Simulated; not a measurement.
# Mo2O6La2, r2SCAN: a self-consistent calculation at fixed positions

Program: an electronic-structure code (development build), plane waves with its own PAW datasets. The cell is a known structure type with other elements put in, at an estimated volume. It was generated, and needn't be a real material.

## Input

Lengths are in Å, energies in eV and positions fractional. Keys for the starting density, mixing and convergence are left out.

```yaml
crystal:
  lattice:
    - [0.0, 4.08849663, 4.08849663]
    - [4.08849663, 0.0, 4.08849663]
    - [4.08849663, 4.08849663, 0.0]
  atoms:
    - { symbol: Mo, position: [0.0, 0.0, 0.0], spin: 3.0 }
    - { symbol: Mo, position: [0.5, 0.5, 0.5], spin: -3.0 }
    - { symbol: O, position: [0.75, 0.25, 0.25] }
    - { symbol: O, position: [0.25, 0.75, 0.75] }
    - { symbol: O, position: [0.25, 0.75, 0.25] }
    - { symbol: O, position: [0.75, 0.25, 0.75] }
    - { symbol: O, position: [0.25, 0.25, 0.75] }
    - { symbol: O, position: [0.75, 0.75, 0.25] }
    - { symbol: La, position: [0.25, 0.25, 0.25] }
    - { symbol: La, position: [0.75, 0.75, 0.75] }
kpoints:
  mp_grid: { grid: [4, 4, 4], shift: [0.0, 0.0, 0.0] }
magnetization:
  spin_polarized: true
scf:
  occupations: { method: gaussian, width: 0.0453 }
hamiltonian:
  pseudopotentials: { kind: paw }
  xc: r2scan
basis:
  ecutwfc: 500
```

## Result

- Free energy: -25886.9470 eV per cell, -2588.6947 eV per atom (its zero depends on the PAW datasets)
- Energy extrapolated to zero smearing: -25886.9468 eV per cell
- Valence electrons: 86
- k-points at the start of the run: 8
- Spin: collinear
- Total spin moment of the cell: about 0.0 μB

Electrons near each atom are the smooth valence density's integral over a sphere (radii in Å: Mo 1.40, O 0.95, La 1.40). The spheres may overlap, only waves up to 11 Å⁻¹ are summed, and the values aren't ionic charges. The spin moments are the program's own, from other spheres that don't overlap.

| Atom | Electrons | Spin moment, μB |
|---|---|---|
| Mo 1 | 13.15 | 1.29 |
| Mo 2 | 13.15 | -1.29 |
| O 3 | 5.75 | 0.00 |
| O 4 | 5.75 | 0.00 |
| O 5 | 5.75 | 0.00 |
| O 6 | 5.75 | 0.00 |
| O 7 | 5.75 | 0.00 |
| O 8 | 5.75 | 0.00 |
| La 9 | 8.01 | 0.00 |
| La 10 | 8.01 | 0.00 |

Long-wave Fourier components of the smooth valence density, as its integral over the cell times exp(-iG·r), in electrons:

| h k l | d, Å | Re | Im |
|---|---|---|---|
| 0 1 1 | 4.088 | 18.2 | 0.00 |
| 1 0 1 | 4.088 | 18.2 | 0.00 |
| 1 1 0 | 4.088 | 18.2 | 0.00 |
| 0 1 -1 | 2.891 | 13.4 | 0.00 |
| 1 0 -1 | 2.891 | 13.4 | 0.00 |
| 1 1 2 | 2.891 | 13.4 | 0.00 |
| 1 2 1 | 2.891 | 13.4 | 0.00 |
| 1 -1 0 | 2.891 | 13.4 | 0.00 |
| 2 1 1 | 2.891 | 13.4 | 0.00 |
| 0 0 2 | 2.361 | -15.6 | 0.00 |
| 0 2 0 | 2.361 | -15.6 | 0.00 |
| 2 0 0 | 2.361 | -15.6 | 0.00 |
| 2 2 2 | 2.361 | -15.6 | 0.00 |
| 0 2 2 | 2.044 | 30.9 | 0.00 |

This state isn't known to be the ground state.
